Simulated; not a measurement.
# Pt, a composed functional: a self-consistent calculation at fixed positions

Program: an electronic-structure code (development build), plane waves with its own PAW datasets. The system is an isolated atom, molecule or cluster in a periodic box.

## Input

Lengths are in Å, energies in eV and positions fractional. Keys for the starting density, mixing and convergence are left out.

```yaml
crystal:
  lattice:
    - [10.657755, 0.0, 0.0]
    - [0.0, 10.657755, 0.0]
    - [0.0, 0.0, 10.657755]
  atoms:
    - { symbol: Pt, position: [0.5, 0.5, 0.5], spin: 2.0 }
kpoints:
  mp_grid: { grid: [1, 1, 1], shift: [0.0, 0.0, 0.0] }
magnetization:
  spin_polarized: true
scf:
  occupations: { method: fermi_dirac }
hamiltonian:
  pseudopotentials: { kind: paw }
  xc: { exchange: rpbe, correlation: pbe }
basis:
  ecutwfc: 420
```

## Result

- Free energy: -12532.0705 eV per cell, -12532.0705 eV per atom (its zero depends on the PAW datasets)
- Energy extrapolated to zero smearing: -12531.9689 eV per cell
- Valence electrons: 18
- k-points at the start of the run: 1 (the crystal's symmetry wasn't imposed)
- Spin: collinear
- Total spin moment of the cell: about 2.0 μB

Electrons near each atom are the smooth valence density's integral over a sphere (radii in Å: Pt 1.40). The spheres may overlap, only waves up to 11 Å⁻¹ are summed, and the values aren't ionic charges. The spin moments are the program's own, from other spheres that don't overlap.

| Atom | Electrons | Spin moment, μB |
|---|---|---|
| Pt 1 | 16.45 | 2.00 |

Long-wave Fourier components of the smooth valence density, as its integral over the cell times exp(-iG·r), in electrons:

| h k l | d, Å | Re | Im |
|---|---|---|---|
| 0 0 1 | 10.658 | -17.2 | 0.00 |
| 0 1 0 | 10.658 | -17.2 | 0.00 |
| 1 0 0 | 10.658 | -17.2 | 0.00 |
| 0 1 1 | 7.536 | 16.5 | 0.00 |
| 0 1 -1 | 7.536 | 16.5 | 0.00 |
| 1 0 1 | 7.536 | 16.5 | 0.00 |
| 1 0 -1 | 7.536 | 16.5 | 0.00 |
| 1 1 0 | 7.536 | 16.5 | 0.00 |
| 1 -1 0 | 7.536 | 16.5 | 0.00 |
| 1 1 1 | 6.153 | -15.8 | 0.00 |
| 1 1 -1 | 6.153 | -15.8 | 0.00 |
| 1 -1 1 | 6.153 | -15.8 | 0.00 |
| 1 -1 -1 | 6.153 | -15.8 | 0.00 |
| 0 0 2 | 5.329 | 15.1 | 0.00 |

This state isn't known to be the ground state.
